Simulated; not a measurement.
# BiN2Th2, PBE: a self-consistent calculation at fixed positions

Program: an electronic-structure code (development build), plane waves with its own PAW datasets. The cell is strained, with displaced atoms. It was generated, and needn't be a real material.

## Input

Lengths are in Å, energies in eV and positions fractional. Keys for the starting density, mixing and convergence are left out.

```yaml
crystal:
  lattice:
    - [0.041281, 4.119712, -0.049118]
    - [4.109982, 0.041281, -0.082101]
    - [2.212836, 2.162582, -6.974499]
  atoms:
    - { symbol: Bi, position: [0.024433, 0.992568, 0.991619] }
    - { symbol: "N", position: [0.256813, 0.778901, 0.494872] }
    - { symbol: "N", position: [0.731415, 0.250192, 0.518063] }
    - { symbol: Th, position: [0.366616, 0.357386, 0.307933] }
    - { symbol: Th, position: [0.719808, 0.690585, 0.668188] }
kpoints:
  mp_grid: { grid: [5, 5, 3], shift: [0.5, 0.5, 0.0] }
magnetization:
  spin_polarized: false
scf:
  occupations: { method: fermi_dirac }
  lower_state_search: "off"
hamiltonian:
  pseudopotentials: { kind: paw }
  xc: pbe
basis:
  ecutwfc: 420
```

## Result

- Free energy: -39638.4941 eV per cell, -7927.6988 eV per atom (its zero depends on the PAW datasets)
- Energy extrapolated to zero smearing: -39638.4488 eV per cell
- Valence electrons: 49
- k-points at the start of the run: 38
- Spin: not polarised

Electrons near each atom are the smooth valence density's integral over a sphere (radii in Å: Bi 1.40, N 1.02, Th 1.40). The spheres may overlap, only waves up to 11 Å⁻¹ are summed, and the values aren't ionic charges.

| Atom | Electrons |
|---|---|
| Bi 1 | 12.89 |
| N 2 | 4.95 |
| N 3 | 4.91 |
| Th 4 | 8.56 |
| Th 5 | 8.77 |

Long-wave Fourier components of the smooth valence density, as the integral over the cell of the density times exp(-iG·r), in electrons:

| h k l | d, Å | Re | Im |
|---|---|---|---|
| 0 0 1 | 6.903 | -4.48 | 0.51 |
| 0 1 1 | 3.980 | 3.18 | 1.53 |
| 1 0 1 | 3.972 | 2.87 | 0.40 |
| 1 0 0 | 3.922 | 4.31 | -0.10 |
| 0 1 0 | 3.895 | 5.05 | 1.34 |
| 0 0 2 | 3.452 | 10.5 | -0.66 |
| 0 1 2 | 3.126 | 16.0 | 1.29 |
| 1 0 2 | 3.105 | 16.7 | -1.43 |
| 1 0 -1 | 3.034 | 16.3 | -4.22 |
| 0 1 -1 | 3.006 | 14.2 | -1.70 |
| 1 1 1 | 2.937 | 7.71 | -2.28 |
| 1 -1 0 | 2.880 | 7.66 | -3.26 |
| 1 1 2 | 2.747 | 11.8 | -0.35 |
| 1 -1 -1 | 2.669 | 10.0 | -0.10 |

This state isn't known to be the ground state.
